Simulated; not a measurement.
# Be4Li4P4, PBE: a self-consistent calculation at fixed positions

Program: an electronic-structure code (development build), plane waves with its own PAW datasets. The cell is strained, with displaced atoms. It was generated, and needn't be a real material.

## Input

Lengths are in Å, energies in eV and positions fractional. Keys for the starting density, mixing and convergence are left out.

```yaml
crystal:
  lattice:
    - [7.013418, -0.051951, -0.008825]
    - [-0.025975, 3.640983, -0.006447]
    - [-0.007359, -0.010751, 6.009853]
  atoms:
    - { symbol: Be, position: [0.98926, 0.987546, 0.996305] }
    - { symbol: Be, position: [0.48918, 0.027984, 0.998613] }
    - { symbol: Be, position: [0.242772, 0.469828, 0.024757] }
    - { symbol: Be, position: [0.758593, 0.481237, 0.970772] }
    - { symbol: Li, position: [0.225615, 0.020948, 0.636903] }
    - { symbol: Li, position: [0.744598, 0.975561, 0.675977] }
    - { symbol: Li, position: [0.991461, 0.500792, 0.349305] }
    - { symbol: Li, position: [0.506048, 0.510518, 0.341165] }
    - { symbol: P, position: [0.223047, 0.025077, 0.220819] }
    - { symbol: P, position: [0.753236, 0.960288, 0.213609] }
    - { symbol: P, position: [0.011076, 0.481756, 0.796402] }
    - { symbol: P, position: [0.491588, 0.504523, 0.773484] }
kpoints:
  mp_grid: { grid: [3, 5, 3], shift: [0.0, 0.0, 0.0] }
magnetization:
  spin_polarized: false
scf:
  occupations: { method: fermi_dirac }
  lower_state_search: "off"
hamiltonian:
  pseudopotentials: { kind: paw }
  xc: pbe
basis:
  ecutwfc: 420
```

## Result

- Free energy: -4218.8747 eV per cell, -351.5729 eV per atom (its zero depends on the PAW datasets)
- Energy extrapolated to zero smearing: -4218.8739 eV per cell
- Valence electrons: 40
- k-points at the start of the run: 23
- Spin: not polarised

Electrons near each atom are the smooth valence density's integral over a sphere (radii in Å: Be 1.31, Li 1.40, P 1.39). The spheres may overlap, only waves up to 11 Å⁻¹ are summed, and the values aren't ionic charges.

| Atom | Electrons |
|---|---|
| Be 1 | 2.52 |
| Be 2 | 2.12 |
| Be 3 | 2.42 |
| Be 4 | 2.32 |
| Li 5 | 2.85 |
| Li 6 | 2.82 |
| Li 7 | 2.86 |
| Li 8 | 2.76 |
| P 9 | 4.86 |
| P 10 | 4.75 |
| P 11 | 4.92 |
| P 12 | 4.72 |

Long-wave Fourier components of the smooth valence density, as the integral over the cell of the density times exp(-iG·r), in electrons:

| h k l | d, Å | Re | Im |
|---|---|---|---|
| 1 0 0 | 7.013 | 1.27 | -0.18 |
| 0 0 1 | 6.010 | 3.56 | 0.03 |
| 1 0 -1 | 4.569 | 0.57 | 0.87 |
| 1 0 1 | 4.558 | 0.28 | -0.03 |
| 0 1 0 | 3.641 | -0.14 | -0.19 |
| 2 0 0 | 3.506 | 0.18 | -1.28 |
| 1 -1 0 | 3.251 | 2.15 | 0.44 |
| 1 1 0 | 3.212 | -0.98 | -0.33 |
| 0 1 -1 | 3.119 | -0.36 | 1.32 |
| 0 1 1 | 3.109 | 0.41 | -1.87 |
| 2 0 -1 | 3.032 | -0.09 | -0.83 |
| 2 0 1 | 3.025 | 0.05 | 1.59 |
| 0 0 2 | 3.005 | -7.23 | 0.27 |
| 1 -1 1 | 2.862 | -0.90 | -0.01 |

This state isn't known to be the ground state.
